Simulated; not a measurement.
# P2Sr2Ag2, a composed functional +U: a self-consistent calculation at fixed positions

Program: an electronic-structure code (development build), plane waves with its own PAW datasets. The cell is strained, with displaced atoms. It was generated, and needn't be a real material.

## Input

Lengths are in Å, energies in eV and positions fractional. Keys for the starting density, mixing and convergence are left out.

```yaml
crystal:
  lattice:
    - [4.186782, -0.065957, 0.073935]
    - [-2.150511, 3.816221, -0.045776]
    - [0.138011, -0.018986, 7.879071]
  atoms:
    - { symbol: P, position: [0.334699, 0.664239, 0.245011] }
    - { symbol: P, position: [0.680455, 0.338423, 0.762936] }
    - { symbol: Sr, position: [0.996708, 0.000609, 0.996045] }
    - { symbol: Sr, position: [0.012548, 0.999368, 0.499879] }
    - { symbol: Ag, position: [0.342659, 0.680422, 0.753402] }
    - { symbol: Ag, position: [0.671289, 0.329021, 0.241332] }
kpoints:
  mp_grid: { grid: [5, 5, 3], shift: [0.5, 0.5, 0.0] }
magnetization:
  spin_polarized: false
scf:
  occupations: { method: fermi_dirac }
  lower_state_search: "off"
hamiltonian:
  pseudopotentials: { kind: paw }
  xc: { exchange: rpbe, correlation: none }
  hubbard:
    projectors: all-electron-ortho-atomic
    sites: [{ species: Ag, l: d, u_eff: 7.32 }]
basis:
  ecutwfc: 420
```

## Result

- Free energy: -23546.1291 eV per cell, -3924.3549 eV per atom (its zero depends on the PAW datasets)
- Energy extrapolated to zero smearing: -23546.1288 eV per cell
- Valence electrons: 68
- k-points at the start of the run: 38
- Spin: not polarised

Electrons near each atom are the smooth valence density's integral over a sphere (radii in Å: P 1.39, Sr 1.40, Ag 1.40). The spheres may overlap, only waves up to 11 Å⁻¹ are summed, and the values aren't ionic charges.

| Atom | Electrons |
|---|---|
| P 1 | 4.75 |
| P 2 | 4.76 |
| Sr 3 | 8.15 |
| Sr 4 | 8.10 |
| Ag 5 | 18.40 |
| Ag 6 | 18.39 |

Eigenvalues of the Hubbard occupation matrices (for one spin):

- Ag 5 4d: 0.98 0.98 0.99 0.99 0.99
- Ag 6 4d: 0.98 0.98 0.99 0.99 0.99

Long-wave Fourier components of the smooth valence density, as the integral over the cell of the density times exp(-iG·r), in electrons:

| h k l | d, Å | Re | Im |
|---|---|---|---|
| 0 0 1 | 7.875 | 1.86 | 0.21 |
| 0 0 2 | 3.938 | -23.2 | -0.37 |
| 0 1 0 | 3.782 | -4.29 | 0.41 |
| 1 -1 0 | 3.709 | -6.74 | -0.01 |
| 1 0 0 | 3.614 | -5.79 | 0.43 |
| 0 1 -1 | 3.414 | 19.8 | -1.36 |
| 0 1 1 | 3.404 | -21.0 | 0.27 |
| 1 -1 1 | 3.399 | -19.7 | 0.38 |
| 1 0 1 | 3.321 | 18.6 | 0.34 |
| 1 -1 -1 | 3.314 | 18.3 | -0.21 |
| 1 0 -1 | 3.250 | -19.6 | 1.72 |
| 1 -1 2 | 2.746 | 21.2 | 0.02 |
| 0 1 -2 | 2.733 | 21.6 | -0.91 |
| 0 1 2 | 2.722 | 18.9 | 0.14 |

This state isn't known to be the ground state.
